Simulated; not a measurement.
# BeSe, r2SCAN: a self-consistent calculation at fixed positions

Program: an electronic-structure code (development build), plane waves with its own PAW datasets. The cell is a known structure type with other elements put in, then strained and with its atoms displaced. It was generated, and needn't be a real material.

## Input

Lengths are in Å, energies in eV and positions fractional. Keys for the starting density, mixing and convergence are left out.

```yaml
crystal:
  lattice:
    - [-0.013201, 2.585408, 2.563012]
    - [2.575829, 0.007419, 2.542391]
    - [2.592404, 2.581362, -0.009156]
  atoms:
    - { symbol: Be, position: [0.965606, 0.032936, 0.9925] }
    - { symbol: Se, position: [0.235378, 0.280335, 0.224687] }
kpoints:
  mp_grid: { grid: [6, 6, 6], shift: [0.5, 0.5, 0.0] }
magnetization:
  spin_polarized: false
scf:
  occupations: { method: cold, width: 0.0234 }
  lower_state_search: "off"
hamiltonian:
  pseudopotentials: { kind: paw }
  xc: r2scan
basis:
  ecutwfc: 500
```

## Result

- Free energy: -5573.3231 eV per cell, -2786.6615 eV per atom (its zero depends on the PAW datasets)
- Energy extrapolated to zero smearing: -5573.3231 eV per cell
- Valence electrons: 18
- k-points at the start of the run: 108
- Spin: not polarised

Electrons near each atom are the smooth valence density's integral over a sphere (radii in Å: Be 1.31, Se 1.40). The spheres may overlap, only waves up to 11 Å⁻¹ are summed, and the values aren't ionic charges.

| Atom | Electrons |
|---|---|
| Be 1 | 2.12 |
| Se 2 | 15.29 |

Long-wave Fourier components of the smooth valence density, as the integral over the cell of the density times exp(-iG·r), in electrons:

| h k l | d, Å | Re | Im |
|---|---|---|---|
| 1 0 0 | 2.989 | 1.52 | -10.8 |
| 0 0 1 | 2.982 | 2.25 | -10.7 |
| 1 1 1 | 2.968 | -0.14 | 10.9 |
| 0 1 0 | 2.957 | -1.55 | -10.8 |
| 0 1 1 | 2.591 | -9.52 | 0.26 |
| 1 0 1 | 2.580 | -9.20 | -2.36 |
| 1 1 0 | 2.557 | -9.38 | 0.97 |
| 1 0 -1 | 1.831 | 7.04 | -0.47 |
| 1 1 2 | 1.829 | 6.89 | 1.53 |
| 1 -1 0 | 1.827 | 6.74 | 1.96 |
| 2 1 1 | 1.820 | 6.91 | 1.06 |
| 0 1 -1 | 1.812 | 6.56 | -2.39 |
| 1 2 1 | 1.809 | 6.90 | -0.90 |
| 1 -1 -1 | 1.565 | -0.83 | 5.78 |

This state isn't known to be the ground state.
